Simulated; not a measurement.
# F4, r2SCAN: a self-consistent calculation at fixed positions

Program: an electronic-structure code (development build), plane waves with its own PAW datasets. The cell is a crystal's, with a point defect. It was generated, and needn't be a real material.

## Input

Lengths are in Å, energies in eV and positions fractional. Keys for the starting density, mixing and convergence are left out.

```yaml
crystal:
  lattice:
    - [0.009103, 4.164578, -0.010339]
    - [4.145286, 0.009103, 0.014289]
    - [2.063206, 2.096963, -4.038279]
  atoms:
    - { symbol: F, position: [0.202299, 0.241677, 0.529582] }
    - { symbol: F, position: [0.801811, 0.759134, 0.435125] }
    - { symbol: F, position: [0.4832, 0.937771, 0.99244] }
    - { symbol: F, position: [0.976787, 0.569651, 0.90857] }
kpoints:
  mp_grid: { grid: [5, 5, 5], shift: [0.0, 0.5, 0.0] }
magnetization:
  spin_polarized: false
scf:
  occupations: { method: fermi_dirac, width: 0.0182 }
  lower_state_search: "off"
hamiltonian:
  pseudopotentials: { kind: paw }
  xc: r2scan
basis:
  ecutwfc: 500
```

## Result

- Free energy: -3221.0684 eV per cell, -805.2671 eV per atom (its zero depends on the PAW datasets)
- Energy extrapolated to zero smearing: -3221.0541 eV per cell
- Valence electrons: 28
- k-points at the start of the run: 63
- Spin: not polarised

Electrons near each atom are the smooth valence density's integral over a sphere (radii in Å: F 0.96). The spheres may overlap, only waves up to 11 Å⁻¹ are summed, and the values aren't ionic charges.

| Atom | Electrons |
|---|---|
| F 1 | 6.24 |
| F 2 | 6.24 |
| F 3 | 6.24 |
| F 4 | 6.24 |

Long-wave Fourier components of the smooth valence density, as its integral over the cell times exp(-iG·r), in electrons:

| h k l | d, Å | Re | Im |
|---|---|---|---|
| 0 0 1 | 4.040 | -0.39 | 2.25 |
| 1 0 1 | 3.709 | -1.56 | 2.89 |
| 0 1 0 | 3.699 | 0.73 | 4.62 |
| 1 0 0 | 3.694 | 3.48 | 0.20 |
| 0 1 1 | 3.678 | 2.24 | 1.96 |
| 1 1 1 | 2.944 | 0.91 | -3.14 |
| 1 -1 0 | 2.931 | 0.70 | -1.50 |
| 1 -1 1 | 2.382 | -15.1 | -3.98 |
| 1 1 0 | 2.381 | -16.6 | -0.74 |
| 1 1 2 | 2.378 | -15.2 | -7.68 |
| 1 -1 -1 | 2.363 | -16.3 | 2.36 |
| 1 0 2 | 2.267 | -5.40 | 2.84 |
| 0 1 -1 | 2.266 | -1.19 | 5.48 |
| 1 0 -1 | 2.256 | -5.33 | -1.44 |

This state isn't known to be the ground state.
